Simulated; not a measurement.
# Be6Ru2, r2SCAN +U with spin-orbit coupling: a self-consistent calculation at fixed positions

Program: an electronic-structure code (development build), plane waves with its own PAW datasets. The cell is a known structure type with other elements put in, then strained and with its atoms displaced. It was generated, and needn't be a real material.

## Input

Lengths are in Å, energies in eV and positions fractional. Keys for the starting density, mixing and convergence are left out.

```yaml
crystal:
  lattice:
    - [4.40162, -0.043297, 0.121478]
    - [-0.043297, 4.266003, 0.004633]
    - [0.121478, 0.004633, 4.391302]
  atoms:
    - { symbol: Be, position: [0.262866, 0.025552, 0.543563] }
    - { symbol: Be, position: [0.575886, 0.79092, 0.040381] }
    - { symbol: Be, position: [0.75255, 0.973594, 0.542084] }
    - { symbol: Be, position: [0.543082, 0.214953, 0.998473] }
    - { symbol: Be, position: [0.98547, 0.543832, 0.808438] }
    - { symbol: Be, position: [0.078856, 0.498015, 0.259102] }
    - { symbol: Ru, position: [0.978512, 0.990691, 0.01086], spin: 2, spin_axis: [0.99957, -0.00983, 0.02759] }
    - { symbol: Ru, position: [0.479075, 0.509011, 0.492302], spin: 2, spin_axis: [0.99957, -0.00983, 0.02759] }
kpoints:
  mp_grid: { grid: [4, 4, 4], shift: [0.5, 0.0, 0.5] }
magnetization:
  noncollinear: true
  spin_orbit: true
scf:
  occupations: { method: cold, width: 0.0351 }
hamiltonian:
  pseudopotentials: { kind: paw_fr }
  xc: r2scan
  hubbard:
    projectors: all-electron-ortho-atomic
    sites: [{ species: Ru, l: d, u_eff: 0.5 }]
basis:
  ecutwfc: 500
```

## Result

- Free energy: -12325.7181 eV per cell, -1540.7148 eV per atom (its zero depends on the PAW datasets)
- Energy extrapolated to zero smearing: -12325.7182 eV per cell
- Valence electrons: 44
- k-points at the start of the run: 64
- Spin: spinor wavefunctions
- Total spin moment of the cell: about (0.2, 0.0, 0.0) μB

Electrons near each atom are the smooth valence density's integral over a sphere (radii in Å: Be 1.31, Ru 1.40). The spheres may overlap, only waves up to 11 Å⁻¹ are summed, and the values aren't ionic charges. The spin moments are the program's own, under a smooth weight round each atom that overlaps its neighbours', so an atom can show some of a neighbour's spin and they needn't add up to the total.

| Atom | Electrons | Spin moment (x, y, z), μB |
|---|---|---|
| Be 1 | 2.21 | 0.01, 0.00, 0.00 |
| Be 2 | 2.82 | 0.03, 0.00, 0.00 |
| Be 3 | 2.22 | 0.01, 0.00, 0.00 |
| Be 4 | 2.32 | 0.03, 0.00, 0.00 |
| Be 5 | 2.32 | 0.01, 0.00, 0.00 |
| Be 6 | 2.33 | 0.00, 0.00, 0.00 |
| Ru 7 | 15.73 | 0.04, 0.00, 0.00 |
| Ru 8 | 15.46 | 0.07, 0.00, 0.00 |

Eigenvalues of the Hubbard occupation matrices (spin and orbital together):

- Ru 7 4d: 0.79 0.80 0.81 0.82 0.82 0.83 0.85 0.86 0.88 0.88
- Ru 8 4d: 0.78 0.79 0.80 0.81 0.82 0.83 0.85 0.85 0.86 0.87

Long-wave Fourier components of the smooth valence density, as its integral over the cell times exp(-iG·r), in electrons:

| h k l | d, Å | Re | Im |
|---|---|---|---|
| 1 0 0 | 4.396 | -0.07 | 0.48 |
| 0 0 1 | 4.386 | 0.43 | -1.19 |
| 0 1 0 | 4.265 | 0.58 | 1.75 |
| 1 0 1 | 3.195 | 19.1 | 3.47 |
| 1 -1 0 | 3.092 | 18.6 | 2.90 |
| 0 1 1 | 3.062 | 18.8 | 0.34 |
| 0 1 -1 | 3.053 | 18.6 | -0.13 |
| 1 1 0 | 3.031 | 17.6 | 3.41 |
| 1 0 -1 | 3.023 | 18.8 | 3.21 |
| 1 -1 1 | 2.572 | 0.35 | -1.87 |
| 1 1 1 | 2.542 | -0.19 | 0.24 |
| 1 -1 -1 | 2.485 | -0.65 | 0.02 |
| 1 1 -1 | 2.448 | -0.49 | 1.98 |
| 2 0 0 | 2.198 | 12.9 | 3.22 |

This state isn't known to be the ground state.
